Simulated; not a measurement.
# Gd2Zn7Ge2, PBEsol: a self-consistent calculation at fixed positions

Program: an electronic-structure code (development build), plane waves with its own PAW datasets. The cell is a crystal's, with a point defect. It was generated, and needn't be a real material.

## Input

Lengths are in Å, energies in eV and positions fractional. Keys for the starting density, mixing and convergence are left out.

```yaml
crystal:
  lattice:
    - [3.811632, 6.668259, 0.056663]
    - [-3.838551, 6.683801, 0.095022]
    - [-0.020354, 0.046469, 4.152318]
  atoms:
    - { symbol: Gd, position: [0.311387, 0.390804, 0.00531], spin: 7.0 }
    - { symbol: Gd, position: [0.635671, 0.683434, 0.997778], spin: 7.0 }
    - { symbol: Zn, position: [0.685276, 0.314967, 0.476389] }
    - { symbol: Zn, position: [0.304368, 0.973819, 0.475966] }
    - { symbol: Zn, position: [0.002264, 0.733088, 0.442679] }
    - { symbol: Ge, position: [0.428499, 0.607557, 0.493373] }
    - { symbol: Ge, position: [0.639357, 0.980066, 0.536993] }
    - { symbol: Zn, position: [0.04971, 0.364397, 0.429289] }
    - { symbol: Zn, position: [0.243434, 0.799826, 0.035932] }
    - { symbol: Zn, position: [0.782789, 0.99656, 0.996275] }
    - { symbol: Zn, position: [0.014332, 0.164693, 0.951988] }
kpoints:
  mp_grid: { grid: [3, 3, 4], shift: [0.0, 0.0, 0.0] }
magnetization:
  spin_polarized: true
scf:
  occupations: { method: fermi_dirac, width: 0.1451 }
hamiltonian:
  pseudopotentials: { kind: paw }
  xc: pbesol
basis:
  ecutwfc: 420
```

## Result

- Free energy: -49930.6071 eV per cell, -4539.1461 eV per atom (its zero depends on the PAW datasets)
- Energy extrapolated to zero smearing: -49930.4256 eV per cell
- Valence electrons: 148
- k-points at the start of the run: 19
- Spin: collinear
- Total spin moment of the cell: about 0.0 μB

Electrons near each atom are the smooth valence density's integral over a sphere (radii in Å: Gd 1.40, Zn 1.40, Ge 1.40). The spheres may overlap, only waves up to 11 Å⁻¹ are summed, and the values aren't ionic charges. The spin moments are the program's own, from other spheres that don't overlap.

| Atom | Electrons | Spin moment, μB |
|---|---|---|
| Gd 1 | 15.72 | 6.87 |
| Gd 2 | 15.81 | -6.85 |
| Zn 3 | 11.41 | 0.00 |
| Zn 4 | 11.39 | 0.00 |
| Zn 5 | 11.25 | 0.00 |
| Ge 6 | 13.48 | 0.00 |
| Ge 7 | 13.19 | 0.00 |
| Zn 8 | 11.31 | 0.00 |
| Zn 9 | 11.60 | 0.00 |
| Zn 10 | 11.47 | 0.00 |
| Zn 11 | 11.21 | 0.00 |

Long-wave Fourier components of the smooth valence density, as its integral over the cell times exp(-iG·r), in electrons:

| h k l | d, Å | Re | Im |
|---|---|---|---|
| 1 1 0 | 6.675 | 7.84 | -1.06 |
| 0 1 0 | 6.648 | 2.25 | 9.60 |
| 1 0 0 | 6.626 | -8.81 | -3.49 |
| 0 0 1 | 4.151 | -4.92 | -7.78 |
| 1 2 0 | 3.853 | -2.84 | 6.58 |
| 2 1 0 | 3.840 | -16.6 | -4.66 |
| 1 -1 0 | 3.825 | 4.47 | 26.6 |
| 1 1 1 | 3.561 | 3.62 | -1.13 |
| 0 1 1 | 3.553 | 4.62 | 7.33 |
| 1 0 1 | 3.522 | -0.84 | -7.66 |
| 1 0 -1 | 3.514 | 11.0 | 1.25 |
| 0 1 -1 | 3.490 | -1.48 | -4.95 |
| 1 1 -1 | 3.490 | 3.04 | -0.42 |
| 2 2 0 | 3.337 | -17.0 | -11.6 |

This state isn't known to be the ground state.
